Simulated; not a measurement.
# Tm8Be4Au8, PBE: a self-consistent calculation at fixed positions

Program: an electronic-structure code (development build), plane waves with its own PAW datasets. The cell is a slab in vacuum. It was generated, and needn't be a real material.

## Input

Lengths are in Å, energies in eV and positions fractional. Keys for the starting density, mixing and convergence are left out.

```yaml
crystal:
  lattice:
    - [8.148102, 0.0, 0.0]
    - [-1.46054, -8.06111, 0.0]
    - [0.0, 0.0, 16.881627]
  atoms:
    - { symbol: Tm, position: [0.238408, 0.57873, 0.098009] }
    - { symbol: Tm, position: [0.403311, 0.432233, 0.27691] }
    - { symbol: Tm, position: [0.471181, 0.045858, 0.155078] }
    - { symbol: Tm, position: [0.621051, 0.865577, 0.325653] }
    - { symbol: Tm, position: [0.905807, 0.240313, 0.096735] }
    - { symbol: Tm, position: [0.042806, 0.086359, 0.268766] }
    - { symbol: Tm, position: [0.706087, 0.790723, 0.04635] }
    - { symbol: Tm, position: [0.856139, 0.630061, 0.212568] }
    - { symbol: Be, position: [0.08715, 0.913285, 0.096452] }
    - { symbol: Be, position: [0.239861, 0.760726, 0.275294] }
    - { symbol: Be, position: [0.606873, 0.409556, 0.098606] }
    - { symbol: Be, position: [0.746476, 0.266517, 0.273723] }
    - { symbol: Au, position: [0.374847, 0.850294, 0.01701] }
    - { symbol: Au, position: [0.530273, 0.707404, 0.187027] }
    - { symbol: Au, position: [0.244471, 0.248934, 0.138228] }
    - { symbol: Au, position: [0.401418, 0.097731, 0.313203] }
    - { symbol: Au, position: [0.63816, 0.118202, 0.010272] }
    - { symbol: Au, position: [0.784491, 0.974126, 0.180901] }
    - { symbol: Au, position: [0.917762, 0.586124, 0.058705] }
    - { symbol: Au, position: [0.074863, 0.439371, 0.231369] }
kpoints:
  mp_grid: { grid: [3, 3, 1], shift: [0.0, 0.5, 0.0] }
magnetization:
  spin_polarized: false
scf:
  occupations: { method: fermi_dirac }
  lower_state_search: "off"
hamiltonian:
  pseudopotentials: { kind: paw }
  xc: pbe
basis:
  ecutwfc: 420
```

## Result

- Free energy: -208854.9271 eV per cell, -10442.7464 eV per atom (its zero depends on the PAW datasets)
- Energy extrapolated to zero smearing: -208853.4338 eV per cell
- Valence electrons: 344
- k-points at the start of the run: 5
- Spin: not polarised

Electrons near each atom are the smooth valence density's integral over a sphere (radii in Å: Tm 1.40, Be 1.31, Au 1.40). The spheres may overlap, only waves up to 11 Å⁻¹ are summed, and the values aren't ionic charges.

| Atom | Electrons |
|---|---|
| Tm 1 | 21.08 |
| Tm 2 | 20.96 |
| Tm 3 | 21.07 |
| Tm 4 | 20.97 |
| Tm 5 | 21.08 |
| Tm 6 | 20.99 |
| Tm 7 | 21.07 |
| Tm 8 | 21.04 |
| Be 9 | 1.32 |
| Be 10 | 1.30 |
| Be 11 | 1.35 |
| Be 12 | 1.32 |
| Au 13 | 17.89 |
| Au 14 | 18.09 |
| Au 15 | 17.99 |
| Au 16 | 17.88 |
| Au 17 | 17.90 |
| Au 18 | 18.21 |
| Au 19 | 18.03 |
| Au 20 | 18.06 |

Long-wave Fourier components of the smooth valence density, as its integral over the cell times exp(-iG·r), in electrons:

| h k l | d, Å | Re | Im |
|---|---|---|---|
| 0 0 1 | 16.882 | 139 | -238 |
| 0 0 2 | 8.441 | -59.3 | -108 |
| 0 1 0 | 8.061 | 26.0 | 11.9 |
| 1 0 0 | 8.018 | -26.7 | 15.5 |
| 0 1 1 | 7.274 | -1.69 | 5.70 |
| 0 1 -1 | 7.274 | 3.78 | 27.0 |
| 1 0 1 | 7.242 | 2.05 | 30.8 |
| 1 0 -1 | 7.242 | 2.66 | 7.36 |
| 1 -1 0 | 6.271 | -8.38 | 60.4 |
| 1 -1 1 | 5.878 | 4.17 | 5.46 |
| 1 -1 -1 | 5.878 | -80.2 | 48.6 |
| 0 1 2 | 5.830 | 10.7 | 41.1 |
| 0 1 -2 | 5.830 | 1.09 | 1.89 |
| 1 0 2 | 5.813 | 4.09 | -4.91 |

This state isn't known to be the ground state.
